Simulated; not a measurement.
# AuAg, r2SCAN: a self-consistent calculation at fixed positions

Program: an electronic-structure code (development build), plane waves with its own PAW datasets. The system is an isolated atom, molecule or cluster in a periodic box.

## Input

Lengths are in Å, energies in eV and positions fractional. Keys for the starting density, mixing and convergence are left out.

```yaml
crystal:
  lattice:
    - [14.562844, 0.0, 0.0]
    - [0.0, 10.761336, 0.0]
    - [0.0, 0.0, 10.973799]
  atoms:
    - { symbol: Au, position: [0.367468004, 0.478996455, 0.490073988], spin: 1.0 }
    - { symbol: Ag, position: [0.632531996, 0.521003545, 0.509926012], spin: 1.0 }
kpoints:
  mp_grid: { grid: [1, 1, 1], shift: [0.0, 0.0, 0.0] }
magnetization:
  spin_polarized: true
scf:
  occupations: { method: gaussian, width: 0.0448 }
hamiltonian:
  pseudopotentials: { kind: paw }
  xc: r2scan
basis:
  ecutwfc: 500
```

## Result

- Free energy: -20761.6278 eV per cell, -10380.8139 eV per atom (its zero depends on the PAW datasets)
- Energy extrapolated to zero smearing: -20761.6278 eV per cell
- Valence electrons: 38
- k-points at the start of the run: 1
- Spin: collinear
- Total spin moment of the cell: about 0.0 μB

Electrons near each atom are the smooth valence density's integral over a sphere (radii in Å: Au 1.40, Ag 1.40). The spheres may overlap, only waves up to 11 Å⁻¹ are summed, and the values aren't ionic charges. The spin moments are the program's own, from other spheres that don't overlap.

| Atom | Electrons | Spin moment, μB |
|---|---|---|
| Au 1 | 17.61 | 0.43 |
| Ag 2 | 17.75 | -0.38 |

Long-wave Fourier components of the smooth valence density, as its integral over the cell times exp(-iG·r), in electrons:

| h k l | d, Å | Re | Im |
|---|---|---|---|
| 1 0 0 | 14.563 | -25.1 | -0.21 |
| 0 0 1 | 10.974 | -36.5 | -0.01 |
| 0 1 0 | 10.761 | -36.2 | -0.03 |
| 1 0 1 | 8.764 | 22.5 | 0.10 |
| 1 0 -1 | 8.764 | 25.8 | 0.09 |
| 1 1 0 | 8.655 | 20.5 | 0.11 |
| 1 -1 0 | 8.655 | 27.4 | 0.08 |
| 0 1 1 | 7.683 | 34.6 | 0.01 |
| 0 1 -1 | 7.683 | 35.2 | 0.00 |
| 2 0 0 | 7.281 | -3.15 | 0.07 |
| 1 1 1 | 6.796 | -17.9 | 0.01 |
| 1 1 -1 | 6.796 | -21.4 | 0.01 |
| 1 -1 1 | 6.796 | -25.0 | 0.01 |
| 1 -1 -1 | 6.796 | -27.8 | 0.01 |

This state isn't known to be the ground state.
